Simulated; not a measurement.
# Zn4Ag2Au2, LDA: a self-consistent calculation at fixed positions

Program: an electronic-structure code (development build), plane waves with its own PAW datasets. The cell is strained, with displaced atoms. It was generated, and needn't be a real material.

## Input

Lengths are in Å, energies in eV and positions fractional. Keys for the starting density, mixing and convergence are left out.

```yaml
crystal:
  lattice:
    - [-3.027428, 0.051894, 3.057031]
    - [3.086904, 0.011933, 3.116506]
    - [-0.039961, 6.168726, 0.063827]
  atoms:
    - { symbol: Zn, position: [0.994469, 0.489096, 0.227727] }
    - { symbol: Zn, position: [0.478246, 0.978754, 0.780376] }
    - { symbol: Zn, position: [0.013712, 0.497428, 0.755994] }
    - { symbol: Zn, position: [0.477683, 0.013113, 0.244719] }
    - { symbol: Ag, position: [0.993868, 0.985688, 0.0283] }
    - { symbol: Ag, position: [0.513406, 0.473414, 0.513604] }
    - { symbol: Au, position: [0.027154, 0.998636, 0.497967] }
    - { symbol: Au, position: [0.5319, 0.536679, 0.008218] }
kpoints:
  mp_grid: { grid: [4, 4, 3], shift: [0.0, 0.0, 0.0] }
magnetization:
  spin_polarized: false
scf:
  occupations: { method: fermi_dirac, width: 0.1164 }
  lower_state_search: "off"
hamiltonian:
  pseudopotentials: { kind: paw }
  xc: lda
basis:
  ecutwfc: 420
```

## Result

- Free energy: -53631.9982 eV per cell, -6703.9998 eV per atom (its zero depends on the PAW datasets)
- Energy extrapolated to zero smearing: -53631.9469 eV per cell
- Valence electrons: 124
- k-points at the start of the run: 26
- Spin: not polarised

Electrons near each atom are the smooth valence density's integral over a sphere (radii in Å: Zn 1.40, Ag 1.40, Au 1.40). The spheres may overlap, only waves up to 11 Å⁻¹ are summed, and the values aren't ionic charges.

| Atom | Electrons |
|---|---|
| Zn 1 | 11.62 |
| Zn 2 | 11.54 |
| Zn 3 | 11.48 |
| Zn 4 | 11.65 |
| Ag 5 | 18.40 |
| Ag 6 | 18.21 |
| Au 7 | 17.96 |
| Au 8 | 18.16 |

Long-wave Fourier components of the smooth valence density, as its integral over the cell times exp(-iG·r), in electrons:

| h k l | d, Å | Re | Im |
|---|---|---|---|
| 0 0 1 | 6.167 | 4.09 | -2.73 |
| 0 1 0 | 4.386 | 0.46 | 2.03 |
| 1 0 0 | 4.301 | 0.28 | -0.93 |
| 0 1 1 | 3.583 | -0.19 | 3.16 |
| 1 0 1 | 3.568 | 2.32 | 1.06 |
| 0 1 -1 | 3.566 | 3.53 | 10.1 |
| 1 0 -1 | 3.489 | 0.07 | 6.90 |
| 1 1 0 | 3.086 | 14.4 | -7.34 |
| 0 0 2 | 3.084 | 15.4 | -6.72 |
| 1 -1 0 | 3.057 | 14.9 | -6.38 |
| 1 1 1 | 2.783 | -4.07 | -4.21 |
| 1 -1 1 | 2.753 | -5.02 | 2.70 |
| 1 1 -1 | 2.737 | -4.39 | -1.39 |
| 1 -1 -1 | 2.724 | -0.68 | 6.42 |

This state isn't known to be the ground state.
